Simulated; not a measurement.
# CsCdBr3, a composed functional: a self-consistent calculation at fixed positions

Program: an electronic-structure code (development build), plane waves with its own PAW datasets. The cell is a known structure type with other elements put in, then strained and with its atoms displaced. It was generated, and needn't be a real material.

## Input

Lengths are in Å, energies in eV and positions fractional. Keys for the starting density, mixing and convergence are left out.

```yaml
crystal:
  lattice:
    - [5.320319, 0.024966, 0.032128]
    - [0.024966, 5.339316, 0.019745]
    - [0.032128, 0.019745, 5.244693]
  atoms:
    - { symbol: Cs, position: [0.005471, 0.028248, 0.025023] }
    - { symbol: Cd, position: [0.542973, 0.465337, 0.460641] }
    - { symbol: Br, position: [0.009126, 0.492289, 0.54833] }
    - { symbol: Br, position: [0.510862, 0.983781, 0.522115] }
    - { symbol: Br, position: [0.490245, 0.489678, 0.042888] }
kpoints:
  mp_grid: { grid: [2, 2, 2], shift: [0, 0, 0] }
magnetization:
  spin_polarized: false
scf:
  occupations: { method: fermi_dirac }
hamiltonian:
  pseudopotentials: { kind: paw }
  xc:
    exchange: pbe
    correlation: pbe
    exx: { coeff: 0.456, omega: 0.294 }
basis:
  ecutwfc: 420
```

## Result

The hybrid ran on the mesh above. Its free energy and density were then corrected to a 4×4×4 mesh, by adding the change that a PBE run showed between the two meshes.

- Free energy: -22306.4750 eV per cell, -4461.2950 eV per atom (its zero depends on the PAW datasets)
- Valence electrons: 50
- k-points at the start of the run: 8
- Spin: not polarised

Electrons near each atom are the smooth valence density's integral over a sphere (radii in Å: Cs 1.40, Cd 1.40, Br 1.40). The spheres may overlap, only waves up to 11 Å⁻¹ are summed, and the values aren't ionic charges.

| Atom | Electrons |
|---|---|
| Cs 1 | 6.70 |
| Cd 2 | 18.93 |
| Br 3 | 6.20 |
| Br 4 | 6.20 |
| Br 5 | 6.38 |

Long-wave Fourier components of the smooth valence density, as its integral over the cell times exp(-iG·r), in electrons:

| h k l | d, Å | Re | Im |
|---|---|---|---|
| 0 1 0 | 5.339 | -16.1 | -4.86 |
| 1 0 0 | 5.320 | -15.8 | 4.12 |
| 0 0 1 | 5.244 | -15.9 | -4.25 |
| 1 1 0 | 3.786 | 15.3 | -1.31 |
| 1 0 1 | 3.757 | 15.6 | 0.31 |
| 0 1 1 | 3.755 | 13.5 | 5.41 |
| 1 -1 0 | 3.751 | 13.7 | -5.43 |
| 0 1 -1 | 3.728 | 15.4 | -1.48 |
| 1 0 -1 | 3.712 | 13.7 | -9.01 |
| 1 1 1 | 3.090 | -1.48 | -5.54 |
| 1 -1 1 | 3.056 | -1.62 | 0.26 |
| 1 1 -1 | 3.050 | -1.36 | 6.42 |
| 1 -1 -1 | 3.046 | 1.64 | 11.4 |
| 0 2 0 | 2.670 | 20.0 | 5.42 |

This state isn't known to be the ground state.
